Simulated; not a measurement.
# TeK2Cl6, r2SCAN: a self-consistent calculation at fixed positions

Program: an electronic-structure code (development build), plane waves with its own PAW datasets. The cell is strained, with displaced atoms. It was generated, and needn't be a real material.

## Input

Lengths are in Å, energies in eV and positions fractional. Keys for the starting density, mixing and convergence are left out.

```yaml
crystal:
  lattice:
    - [-0.071352, 7.30312, -0.030996]
    - [7.468711, -0.071352, -0.026994]
    - [3.717767, 3.637801, -5.250681]
  atoms:
    - { symbol: Te, position: [0.00832, 0.033659, 0.958598] }
    - { symbol: K, position: [0.221839, 0.741368, 0.515093] }
    - { symbol: K, position: [0.726515, 0.230991, 0.523859] }
    - { symbol: Cl, position: [0.234088, 0.249044, 0.506222] }
    - { symbol: Cl, position: [0.756482, 0.754737, 0.515879] }
    - { symbol: Cl, position: [0.259366, 0.239235, 0.029043] }
    - { symbol: Cl, position: [0.251247, 0.746428, 0.994154] }
    - { symbol: Cl, position: [0.781043, 0.750687, 0.014727] }
    - { symbol: Cl, position: [0.746647, 0.296466, 0.968661] }
kpoints:
  mp_grid: { grid: [3, 3, 4], shift: [0.5, 0.5, 0.5] }
magnetization:
  spin_polarized: false
scf:
  occupations: { method: fermi_dirac }
  lower_state_search: "off"
hamiltonian:
  pseudopotentials: { kind: paw }
  xc: r2scan
total_charge: -1
basis:
  ecutwfc: 500
```

## Result

- Free energy: -16588.7205 eV per cell, -1843.1912 eV per atom (its zero depends on the PAW datasets)
- Energy extrapolated to zero smearing: -16588.6612 eV per cell
- Valence electrons: 77
- k-points at the start of the run: 18
- Spin: not polarised

Electrons near each atom are the smooth valence density's integral over a sphere (radii in Å: Te 1.40, K 1.40, Cl 1.28). The spheres may overlap, only waves up to 11 Å⁻¹ are summed, and the values aren't ionic charges.

| Atom | Electrons |
|---|---|
| Te 1 | 13.98 |
| K 2 | 7.78 |
| K 3 | 7.77 |
| Cl 4 | 6.26 |
| Cl 5 | 6.18 |
| Cl 6 | 6.19 |
| Cl 7 | 6.20 |
| Cl 8 | 6.26 |
| Cl 9 | 6.21 |

Long-wave Fourier components of the smooth valence density, as its integral over the cell times exp(-iG·r), in electrons:

| h k l | d, Å | Re | Im |
|---|---|---|---|
| 0 1 1 | 6.096 | 11.8 | 0.45 |
| 0 1 0 | 6.053 | 12.4 | -2.42 |
| 1 0 1 | 6.008 | 10.4 | 2.24 |
| 1 0 0 | 5.960 | 15.1 | -0.71 |
| 1 -1 0 | 5.272 | 10.1 | -1.95 |
| 0 0 1 | 5.221 | 9.86 | 5.59 |
| 1 1 1 | 5.171 | 10.7 | 0.03 |
| 0 2 1 | 3.734 | 13.6 | 0.00 |
| 1 -1 1 | 3.712 | 12.7 | -0.75 |
| 1 -1 -1 | 3.708 | 13.2 | -0.15 |
| 1 1 2 | 3.695 | 13.9 | 8.10 |
| 1 1 0 | 3.654 | 12.8 | -0.38 |
| 2 0 1 | 3.651 | 13.6 | 6.15 |
| 1 -2 -1 | 3.193 | 11.8 | 1.50 |

This state isn't known to be the ground state.
